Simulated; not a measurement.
# S8Rh4, PBE: a self-consistent calculation at fixed positions

Program: an electronic-structure code (development build), plane waves with its own PAW datasets. The cell is strained, with displaced atoms. It was generated, and needn't be a real material.

## Input

Lengths are in Å, energies in eV and positions fractional. Keys for the starting density, mixing and convergence are left out.

```yaml
crystal:
  lattice:
    - [5.655049, 0.042257, 0.046923]
    - [0.042257, 5.626491, 0.045902]
    - [0.046923, 0.045902, 5.588207]
  atoms:
    - { symbol: S, position: [0.414457, 0.385296, 0.379392] }
    - { symbol: S, position: [0.106925, 0.594011, 0.878194] }
    - { symbol: S, position: [0.901756, 0.069077, 0.581052] }
    - { symbol: S, position: [0.61043, 0.890188, 0.109433] }
    - { symbol: S, position: [0.601944, 0.646346, 0.628874] }
    - { symbol: S, position: [0.872715, 0.396405, 0.152884] }
    - { symbol: S, position: [0.1644, 0.832261, 0.393678] }
    - { symbol: S, position: [0.369075, 0.140327, 0.90519] }
    - { symbol: Rh, position: [0.034474, 0.970621, 0.009745] }
    - { symbol: Rh, position: [0.509371, 0.943388, 0.477848] }
    - { symbol: Rh, position: [0.49983, 0.493687, 0.001061] }
    - { symbol: Rh, position: [0.992066, 0.51676, 0.481427] }
kpoints:
  mp_grid: { grid: [3, 3, 3], shift: [0.5, 0.5, 0.0] }
magnetization:
  spin_polarized: false
scf:
  occupations: { method: cold, width: 0.0835 }
  lower_state_search: "off"
hamiltonian:
  pseudopotentials: { kind: paw }
  xc: pbe
basis:
  ecutwfc: 420
```

## Result

- Free energy: -32828.0685 eV per cell, -2735.6724 eV per atom (its zero depends on the PAW datasets)
- Energy extrapolated to zero smearing: -32828.0684 eV per cell
- Valence electrons: 116
- k-points at the start of the run: 14
- Spin: not polarised

Electrons near each atom are the smooth valence density's integral over a sphere (radii in Å: S 1.32, Rh 1.40). The spheres may overlap, only waves up to 11 Å⁻¹ are summed, and the values aren't ionic charges.

| Atom | Electrons |
|---|---|
| S 1 | 5.49 |
| S 2 | 5.57 |
| S 3 | 5.37 |
| S 4 | 5.65 |
| S 5 | 6.14 |
| S 6 | 5.69 |
| S 7 | 6.02 |
| S 8 | 5.67 |
| Rh 9 | 16.53 |
| Rh 10 | 17.28 |
| Rh 11 | 16.84 |
| Rh 12 | 16.92 |

Long-wave Fourier components of the smooth valence density, as its integral over the cell times exp(-iG·r), in electrons:

| h k l | d, Å | Re | Im |
|---|---|---|---|
| 1 0 0 | 5.654 | -1.72 | -2.48 |
| 0 1 0 | 5.625 | -1.88 | 10.6 |
| 0 0 1 | 5.587 | -0.59 | -6.11 |
| 1 1 0 | 4.018 | 0.13 | -2.29 |
| 1 0 1 | 4.007 | 0.05 | -4.06 |
| 0 1 1 | 3.997 | -0.26 | -5.93 |
| 1 -1 0 | 3.959 | -0.06 | -2.26 |
| 1 0 -1 | 3.942 | -1.73 | -4.47 |
| 0 1 -1 | 3.933 | 0.32 | -5.37 |
| 1 1 1 | 3.299 | 33.2 | 3.76 |
| 1 -1 1 | 3.230 | 34.6 | -3.77 |
| 1 -1 -1 | 3.230 | 35.8 | -12.9 |
| 1 1 -1 | 3.226 | 34.8 | 1.76 |
| 2 0 0 | 2.827 | 41.6 | -4.35 |

This state isn't known to be the ground state.
